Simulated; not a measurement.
# AlBr3CO, PBE: a self-consistent calculation at fixed positions

Program: an electronic-structure code (development build), plane waves with its own PAW datasets. The system is an isolated atom, molecule or cluster in a periodic box.

## Input

Lengths are in Å, energies in eV and positions fractional. Keys for the starting density, mixing and convergence are left out.

```yaml
crystal:
  lattice:
    - [13.223942, 0.0, 0.0]
    - [0.0, 12.458902, 0.0]
    - [0.0, 0.0, 13.635348]
  atoms:
    - { symbol: Al, position: [0.521548955, 0.484677055, 0.494687741] }
    - { symbol: Br, position: [0.533145464, 0.393619283, 0.335330809] }
    - { symbol: Br, position: [0.654236837, 0.366994795, 0.552474497] }
    - { symbol: Br, position: [0.509570751, 0.561755756, 0.664669191] }
    - { symbol: C, position: [0.416165933, 0.579469003, 0.466828439] }
    - { symbol: O, position: [0.345763163, 0.633005205, 0.429095937] }
kpoints:
  mp_grid: { grid: [1, 1, 1], shift: [0.0, 0.0, 0.0] }
magnetization:
  spin_polarized: false
scf:
  occupations: { method: fermi_dirac }
  lower_state_search: "off"
hamiltonian:
  pseudopotentials: { kind: paw }
  xc: pbe
basis:
  ecutwfc: 420
```

## Result

- Free energy: -9705.3031 eV per cell, -1617.5505 eV per atom (its zero depends on the PAW datasets)
- Energy extrapolated to zero smearing: -9705.2659 eV per cell
- Valence electrons: 34
- k-points at the start of the run: 1
- Spin: not polarised

Electrons near each atom are the smooth valence density's integral over a sphere (radii in Å: Al 1.40, Br 1.40, C 1.06, O 0.95). The spheres may overlap, only waves up to 11 Å⁻¹ are summed, and the values aren't ionic charges.

| Atom | Electrons |
|---|---|
| Al 1 | 2.31 |
| Br 2 | 6.00 |
| Br 3 | 6.04 |
| Br 4 | 5.98 |
| C 5 | 4.31 |
| O 6 | 5.72 |

Long-wave Fourier components of the smooth valence density, as its integral over the cell times exp(-iG·r), in electrons:

| h k l | d, Å | Re | Im |
|---|---|---|---|
| 0 0 1 | 13.635 | -24.9 | -1.18 |
| 1 0 0 | 13.224 | -26.3 | 1.02 |
| 0 1 0 | 12.459 | -25.8 | -0.76 |
| 1 0 1 | 9.493 | 15.0 | 0.61 |
| 1 0 -1 | 9.493 | 21.7 | -1.02 |
| 0 1 1 | 9.198 | 16.8 | 0.25 |
| 0 1 -1 | 9.198 | 20.4 | -0.20 |
| 1 1 0 | 9.068 | 29.6 | 0.00 |
| 1 -1 0 | 9.068 | 11.4 | -1.03 |
| 1 1 1 | 7.551 | -16.8 | -1.18 |
| 1 1 -1 | 7.551 | -27.3 | 1.26 |
| 1 -1 1 | 7.551 | -6.98 | 0.99 |
| 1 -1 -1 | 7.551 | -5.33 | -1.54 |
| 0 0 2 | 6.818 | 7.54 | 2.18 |

This state isn't known to be the ground state.
